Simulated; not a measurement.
# Br2F2Hf2, BLYP: a self-consistent calculation at fixed positions

Program: an electronic-structure code (development build), plane waves with its own PAW datasets. The cell is a known structure type with other elements put in, then strained and with its atoms displaced. It was generated, and needn't be a real material.

## Input

Lengths are in Å, energies in eV and positions fractional. Keys for the starting density, mixing and convergence are left out.

```yaml
crystal:
  lattice:
    - [4.058926, 0.068951, -0.025472]
    - [0.059645, 3.703863, 0.119764]
    - [-0.053488, 0.290724, 8.391845]
  atoms:
    - { symbol: Br, position: [0.224069, 0.236274, 0.336592] }
    - { symbol: Br, position: [0.695333, 0.764442, 0.665283] }
    - { symbol: F, position: [0.287706, 0.240872, 0.95939] }
    - { symbol: F, position: [0.736345, 0.764081, 0.023208] }
    - { symbol: Hf, position: [0.235119, 0.772781, 0.113122] }
    - { symbol: Hf, position: [0.753776, 0.301086, 0.894094] }
kpoints:
  mp_grid: { grid: [5, 5, 2], shift: [0.0, 0.0, 0.0] }
magnetization:
  spin_polarized: false
scf:
  occupations: { method: fermi_dirac }
  lower_state_search: "off"
hamiltonian:
  pseudopotentials: { kind: paw }
  xc: blyp
basis:
  ecutwfc: 420
```

## Result

- Free energy: -38702.5148 eV per cell, -6450.4191 eV per atom (its zero depends on the PAW datasets)
- Energy extrapolated to zero smearing: -38702.4399 eV per cell
- Valence electrons: 80
- k-points at the start of the run: 26
- Spin: not polarised

Electrons near each atom are the smooth valence density's integral over a sphere (radii in Å: Br 1.40, F 0.96, Hf 1.40). The spheres may overlap, only waves up to 11 Å⁻¹ are summed, and the values aren't ionic charges.

| Atom | Electrons |
|---|---|
| Br 1 | 6.18 |
| Br 2 | 6.19 |
| F 3 | 6.86 |
| F 4 | 6.86 |
| Hf 5 | 24.23 |
| Hf 6 | 24.38 |

Long-wave Fourier components of the smooth valence density, as its integral over the cell times exp(-iG·r), in electrons:

| h k l | d, Å | Re | Im |
|---|---|---|---|
| 0 0 1 | 8.377 | 44.3 | -0.11 |
| 0 0 2 | 4.189 | 14.9 | 0.88 |
| 1 0 0 | 4.057 | -0.19 | 0.04 |
| 0 1 0 | 3.696 | -1.84 | 0.74 |
| 1 0 -1 | 3.672 | 29.2 | 3.89 |
| 1 0 1 | 3.631 | -28.3 | -1.84 |
| 0 1 1 | 3.469 | 17.1 | -5.26 |
| 0 1 -1 | 3.300 | -21.0 | 5.47 |
| 1 0 -2 | 2.935 | 24.1 | 2.65 |
| 1 0 2 | 2.894 | -25.6 | 1.56 |
| 0 1 2 | 2.869 | 40.3 | -8.53 |
| 0 0 3 | 2.792 | -2.20 | 2.33 |
| 1 1 0 | 2.779 | 17.3 | -6.73 |
| 1 -1 0 | 2.687 | -17.0 | -8.06 |

This state isn't known to be the ground state.
